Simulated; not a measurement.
# Lu2Bi2Ca2Zn2Sn2, PBE: a self-consistent calculation at fixed positions

Program: an electronic-structure code (development build), plane waves with its own PAW datasets. The cell is a stack of two films. It was generated, and needn't be a real material.

## Input

Lengths are in Å, energies in eV and positions fractional. Keys for the starting density, mixing and convergence are left out.

```yaml
crystal:
  lattice:
    - [4.524235, 0.054743, -0.115888]
    - [-2.214709, 3.870226, 0.032631]
    - [-0.400164, -0.10093, 15.165812]
  atoms:
    - { symbol: Lu, position: [0.892697, 0.835752, 0.161137] }
    - { symbol: Lu, position: [0.511792, 0.114085, 0.380937] }
    - { symbol: Bi, position: [0.546669, 0.111084, 0.056065] }
    - { symbol: Bi, position: [0.187139, 0.37824, 0.285084] }
    - { symbol: Ca, position: [0.132915, 0.289074, 0.5211] }
    - { symbol: Ca, position: [0.138969, 0.283722, 0.750536] }
    - { symbol: Zn, position: [0.467622, 0.954222, 0.917941] }
    - { symbol: Zn, position: [0.859683, 0.608389, 0.662381] }
    - { symbol: Sn, position: [0.489376, 0.950599, 0.6259] }
    - { symbol: Sn, position: [0.848785, 0.682422, 0.889726] }
kpoints:
  mp_grid: { grid: [5, 5, 2], shift: [0.0, 0.0, 0.5] }
magnetization:
  spin_polarized: false
scf:
  occupations: { method: fermi_dirac }
  lower_state_search: "off"
hamiltonian:
  pseudopotentials: { kind: paw }
  xc: pbe
basis:
  ecutwfc: 420
```

## Result

- Free energy: -76577.6477 eV per cell, -7657.7648 eV per atom (its zero depends on the PAW datasets)
- Energy extrapolated to zero smearing: -76577.5614 eV per cell
- Valence electrons: 152
- k-points at the start of the run: 25
- Spin: not polarised

Electrons near each atom are the smooth valence density's integral over a sphere (radii in Å: Lu 1.40, Bi 1.40, Ca 1.40, Zn 1.40, Sn 1.40). The spheres may overlap, only waves up to 11 Å⁻¹ are summed, and the values aren't ionic charges.

| Atom | Electrons |
|---|---|
| Lu 1 | 22.85 |
| Lu 2 | 22.89 |
| Bi 3 | 13.23 |
| Bi 4 | 13.17 |
| Ca 5 | 8.55 |
| Ca 6 | 8.55 |
| Zn 7 | 11.81 |
| Zn 8 | 11.41 |
| Sn 9 | 12.49 |
| Sn 10 | 12.32 |

Long-wave Fourier components of the smooth valence density, as its integral over the cell times exp(-iG·r), in electrons:

| h k l | d, Å | Re | Im |
|---|---|---|---|
| 0 0 1 | 15.150 | 0.94 | -11.4 |
| 0 0 2 | 7.575 | -7.76 | -3.57 |
| 0 0 3 | 5.050 | 11.0 | 4.25 |
| 1 0 0 | 3.950 | -8.55 | 9.87 |
| 0 1 0 | 3.897 | 29.2 | -1.90 |
| 1 0 -1 | 3.871 | 8.95 | 14.1 |
| 1 -1 0 | 3.869 | -9.25 | -17.0 |
| 0 0 4 | 3.787 | -39.5 | 16.8 |
| 0 1 -1 | 3.785 | 17.2 | 37.1 |
| 1 -1 -1 | 3.784 | 10.7 | 0.39 |
| 1 0 1 | 3.775 | 7.08 | 17.7 |
| 0 1 1 | 3.763 | -3.34 | 10.4 |
| 1 -1 1 | 3.715 | 9.52 | -17.3 |
| 1 0 -2 | 3.579 | -37.4 | 26.2 |

This state isn't known to be the ground state.
